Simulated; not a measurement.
# HgC3F7, r2SCAN +U: a self-consistent calculation at fixed positions

Program: an electronic-structure code (development build), plane waves with its own PAW datasets. The cell is a crystal's, with a point defect. It was generated, and needn't be a real material.

## Input

Lengths are in Å, energies in eV and positions fractional. Keys for the starting density, mixing and convergence are left out.

```yaml
crystal:
  lattice:
    - [4.969591, -0.091951, -0.098389]
    - [-1.797741, 5.731871, -0.197871]
    - [-2.18831, -2.627443, 6.025687]
  atoms:
    - { symbol: Hg, position: [0.997878, 0.010211, 0.99326] }
    - { symbol: C, position: [0.237392, 0.150464, 0.82939] }
    - { symbol: F, position: [0.787065, 0.864157, 0.201619] }
    - { symbol: F, position: [0.377851, 0.032652, 0.759772] }
    - { symbol: F, position: [0.606668, 0.963375, 0.255496] }
    - { symbol: C, position: [0.153053, 0.289137, 0.733422] }
    - { symbol: C, position: [0.810376, 0.641939, 0.262744] }
    - { symbol: F, position: [0.345651, 0.426067, 0.617478] }
    - { symbol: F, position: [0.673462, 0.608578, 0.368846] }
    - { symbol: F, position: [0.994546, 0.443843, 0.790161] }
    - { symbol: F, position: [0.983963, 0.568614, 0.212466] }
kpoints:
  mp_grid: { grid: [4, 4, 3], shift: [0.0, 0.0, 0.5] }
magnetization:
  spin_polarized: false
scf:
  occupations: { method: gaussian, width: 0.1707 }
  lower_state_search: "off"
hamiltonian:
  pseudopotentials: { kind: paw }
  xc: r2scan
  hubbard:
    projectors: all-electron-ortho-atomic
    sites: [{ species: Hg, l: d, u_eff: 5.43 }]
basis:
  ecutwfc: 500
```

## Result

- Free energy: -20227.8524 eV per cell, -1838.8957 eV per atom (its zero depends on the PAW datasets)
- Energy extrapolated to zero smearing: -20227.7971 eV per cell
- Valence electrons: 81
- k-points at the start of the run: 26
- Spin: not polarised

Electrons near each atom are the smooth valence density's integral over a sphere (radii in Å: Hg 1.40, C 1.06, F 0.96). The spheres may overlap, only waves up to 11 Å⁻¹ are summed, and the values aren't ionic charges.

| Atom | Electrons |
|---|---|
| Hg 1 | 18.68 |
| C 2 | 5.34 |
| F 3 | 7.07 |
| F 4 | 6.98 |
| F 5 | 6.98 |
| C 6 | 4.44 |
| C 7 | 6.56 |
| F 8 | 6.64 |
| F 9 | 7.04 |
| F 10 | 6.74 |
| F 11 | 7.03 |

Eigenvalues of the Hubbard occupation matrices (for one spin):

- Hg 1 5d: 0.97 0.99 0.99 1.00 1.00

Long-wave Fourier components of the smooth valence density, as its integral over the cell times exp(-iG·r), in electrons:

| h k l | d, Å | Re | Im |
|---|---|---|---|
| 0 0 1 | 5.867 | 14.4 | -2.64 |
| 0 1 -1 | 5.150 | -0.68 | -0.34 |
| 0 1 0 | 5.108 | 10.1 | 1.99 |
| 1 0 -1 | 4.540 | -5.62 | 0.05 |
| 1 -1 0 | 4.353 | 19.5 | 1.42 |
| 1 0 0 | 4.181 | 16.2 | 3.93 |
| 1 -1 -1 | 3.682 | 6.01 | 2.15 |
| 1 -1 1 | 3.336 | 7.03 | -2.37 |
| 0 1 -2 | 3.241 | 9.93 | -5.49 |
| 0 1 1 | 3.210 | 39.5 | -2.14 |
| 1 0 -2 | 3.195 | 13.0 | -4.63 |
| 1 1 -1 | 3.163 | 2.05 | -4.59 |
| 0 0 2 | 2.933 | -16.8 | 0.88 |
| 1 1 -2 | 2.890 | 21.2 | 1.08 |

This state isn't known to be the ground state.
